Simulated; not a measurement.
# Br, PBE: a self-consistent calculation at fixed positions

Program: an electronic-structure code (development build), plane waves with its own PAW datasets. The cell is a known structure type with other elements put in, at an estimated volume. It was generated, and needn't be a real material.

## Input

Lengths are in Å, energies in eV and positions fractional. Keys for the starting density, mixing and convergence are left out.

```yaml
crystal:
  lattice:
    - [0.0, 2.513124, 2.513124]
    - [2.513124, 0.0, 2.513124]
    - [2.513124, 2.513124, 0.0]
  atoms:
    - { symbol: Br, position: [0.0, 0.0, 0.0] }
kpoints:
  mp_grid: { grid: [6, 6, 6], shift: [0.0, 0.0, 0.0] }
magnetization:
  spin_polarized: false
scf:
  occupations: { method: cold, width: 0.255 }
  lower_state_search: "off"
hamiltonian:
  pseudopotentials: { kind: paw }
  xc: pbe
basis:
  ecutwfc: 420
```

## Result

- Free energy: -2782.4567 eV per cell, -2782.4567 eV per atom (its zero depends on the PAW datasets)
- Energy extrapolated to zero smearing: -2782.4572 eV per cell
- Valence electrons: 7
- k-points at the start of the run: 16
- Spin: not polarised

Electrons near each atom are the smooth valence density's integral over a sphere (radii in Å: Br 1.40). The spheres may overlap, only waves up to 11 Å⁻¹ are summed, and the values aren't ionic charges.

| Atom | Electrons |
|---|---|
| Br 1 | 5.70 |

Long-wave Fourier components of the smooth valence density, as its integral over the cell times exp(-iG·r), in electrons:

| h k l | d, Å | Re | Im |
|---|---|---|---|
| 0 0 1 | 2.902 | 2.58 | 0.00 |
| 0 1 0 | 2.902 | 2.58 | 0.00 |
| 1 0 0 | 2.902 | 2.58 | 0.00 |
| 1 1 1 | 2.902 | 2.58 | 0.00 |
| 0 1 1 | 2.513 | 1.83 | 0.00 |
| 1 0 1 | 2.513 | 1.83 | 0.00 |
| 1 1 0 | 2.513 | 1.83 | 0.00 |
| 0 1 -1 | 1.777 | 0.33 | 0.00 |
| 1 0 -1 | 1.777 | 0.33 | 0.00 |
| 1 1 2 | 1.777 | 0.33 | 0.00 |
| 1 -1 0 | 1.777 | 0.33 | 0.00 |
| 1 2 1 | 1.777 | 0.33 | 0.00 |
| 2 1 1 | 1.777 | 0.33 | 0.00 |
| 0 1 2 | 1.516 | -0.07 | 0.00 |

This state isn't known to be the ground state.
